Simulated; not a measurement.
# NiCl2, PBE: a self-consistent calculation at fixed positions

Program: an electronic-structure code (development build), plane waves with its own PAW datasets. The cell is a known structure type with other elements put in, at an estimated volume. It was generated, and needn't be a real material.

## Input

Lengths are in Å, energies in eV and positions fractional. Keys for the starting density, mixing and convergence are left out.

```yaml
crystal:
  lattice:
    - [3.60853332, 0.0, 0.0]
    - [-1.80426666, 3.12508141, 0.0]
    - [0.0, -2.0833843, 5.70094384]
  atoms:
    - { symbol: Ni, position: [0.0, 0.0, 0.0], spin: 2, spin_axis: [1.0, 0.0, 0.0] }
    - { symbol: Cl, position: [0.25, 0.5, 0.75] }
    - { symbol: Cl, position: [0.75, 0.5, 0.25] }
kpoints:
  mp_grid: { grid: [6, 6, 3], shift: [0.0, 0.5, 0.5] }
magnetization:
  noncollinear: true
  spin_orbit: false
  spin_spiral: { q: [0.0, 0.0, 0.0] }
scf:
  occupations: { method: fermi_dirac }
hamiltonian:
  pseudopotentials: { kind: paw }
  xc: pbe
basis:
  ecutwfc: 420
```

## Result

- Free energy: -8000.3530 eV per cell, -2666.7843 eV per atom (its zero depends on the PAW datasets)
- Energy extrapolated to zero smearing: -8000.3521 eV per cell
- Valence electrons: 32
- k-points at the start of the run: 33
- Spin: spinor wavefunctions

Electrons near each atom are the smooth valence density's integral over a sphere (radii in Å: Ni 1.38, Cl 1.28). The spheres may overlap, only waves up to 11 Å⁻¹ are summed, and the values aren't ionic charges. The spin moments are the program's own, under a smooth weight round each atom that overlaps its neighbours', so an atom can show some of a neighbour's spin and they needn't add up to the total. Each is in the spiral's frame at its atom.

| Atom | Electrons | Spin moment (x, y, z), μB |
|---|---|---|
| Ni 1 | 17.04 | 1.47, 0.00, 0.00 |
| Cl 2 | 6.16 | 0.20, 0.00, 0.00 |
| Cl 3 | 6.16 | 0.20, 0.00, 0.00 |

Long-wave Fourier components of the smooth valence density, as its integral over the cell times exp(-iG·r), in electrons:

| h k l | d, Å | Re | Im |
|---|---|---|---|
| 0 0 1 | 5.701 | 16.3 | 0.00 |
| 0 1 -1 | 3.074 | 13.6 | 0.00 |
| 1 0 0 | 3.074 | 13.6 | 0.00 |
| 1 -1 0 | 3.074 | 13.6 | 0.00 |
| 0 1 0 | 2.935 | 6.57 | 0.00 |
| 1 0 -1 | 2.935 | 6.57 | 0.00 |
| 1 -1 1 | 2.935 | 6.57 | 0.00 |
| 0 0 2 | 2.850 | 6.72 | 0.00 |
| 0 1 -2 | 2.523 | 17.4 | 0.00 |
| 1 0 1 | 2.523 | 17.4 | 0.00 |
| 1 -1 -1 | 2.523 | 17.4 | 0.00 |
| 0 1 1 | 2.307 | 11.6 | 0.00 |
| 1 0 -2 | 2.307 | 11.6 | 0.00 |
| 1 -1 2 | 2.307 | 11.6 | 0.00 |

This state isn't known to be the ground state.
